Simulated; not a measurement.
# CaAu2Sn2, a composed functional: a self-consistent calculation at fixed positions

Program: an electronic-structure code (development build), plane waves with its own PAW datasets. The cell is a known structure type with other elements put in, then strained and with its atoms displaced. It was generated, and needn't be a real material.

## Input

Lengths are in Å, energies in eV and positions fractional. Keys for the starting density, mixing and convergence are left out.

```yaml
crystal:
  lattice:
    - [0.008564, 4.601115, -0.006336]
    - [4.629196, 0.008564, -0.008733]
    - [2.329007, 2.312187, -5.354849]
  atoms:
    - { symbol: Ca, position: [0.996657, 0.05256, 0.003754] }
    - { symbol: Au, position: [0.739542, 0.259779, 0.529149] }
    - { symbol: Au, position: [0.23493, 0.716399, 0.535659] }
    - { symbol: Sn, position: [0.383905, 0.36182, 0.283188] }
    - { symbol: Sn, position: [0.650487, 0.659989, 0.707627] }
kpoints:
  mp_grid: { grid: [4, 4, 4], shift: [0.0, 0.5, 0.5] }
magnetization:
  spin_polarized: false
scf:
  occupations: { method: cold, width: 0.0373 }
  lower_state_search: "off"
hamiltonian:
  pseudopotentials: { kind: paw }
  xc: { exchange: r2scan, correlation: pbe }
basis:
  ecutwfc: 500
```

## Result

- Free energy: -40222.4966 eV per cell, -8044.4993 eV per atom (its zero depends on the PAW datasets)
- Energy extrapolated to zero smearing: -40222.4968 eV per cell
- Valence electrons: 76
- k-points at the start of the run: 32
- Spin: not polarised

Electrons near each atom are the smooth valence density's integral over a sphere (radii in Å: Ca 1.40, Au 1.40, Sn 1.40). The spheres may overlap, only waves up to 11 Å⁻¹ are summed, and the values aren't ionic charges.

| Atom | Electrons |
|---|---|
| Ca 1 | 8.32 |
| Au 2 | 18.18 |
| Au 3 | 18.19 |
| Sn 4 | 12.43 |
| Sn 5 | 12.70 |

Long-wave Fourier components of the smooth valence density, as its integral over the cell times exp(-iG·r), in electrons:

| h k l | d, Å | Re | Im |
|---|---|---|---|
| 0 0 1 | 5.347 | -29.1 | 6.21 |
| 0 1 1 | 4.254 | -3.40 | -2.35 |
| 0 1 0 | 4.242 | -9.63 | -1.79 |
| 1 0 1 | 4.231 | -4.47 | 0.91 |
| 1 0 0 | 4.222 | -6.33 | 1.66 |
| 1 1 1 | 3.269 | -2.13 | -3.31 |
| 1 -1 0 | 3.257 | -2.13 | 1.23 |
| 0 1 2 | 2.830 | 16.7 | -1.38 |
| 1 0 2 | 2.822 | 19.1 | -0.65 |
| 0 1 -1 | 2.819 | 22.4 | -2.04 |
| 1 0 -1 | 2.814 | 17.9 | -1.84 |
| 1 1 2 | 2.795 | 22.0 | -6.78 |
| 1 1 0 | 2.784 | 23.3 | 2.32 |
| 1 -1 -1 | 2.783 | 24.0 | 6.57 |

This state isn't known to be the ground state.
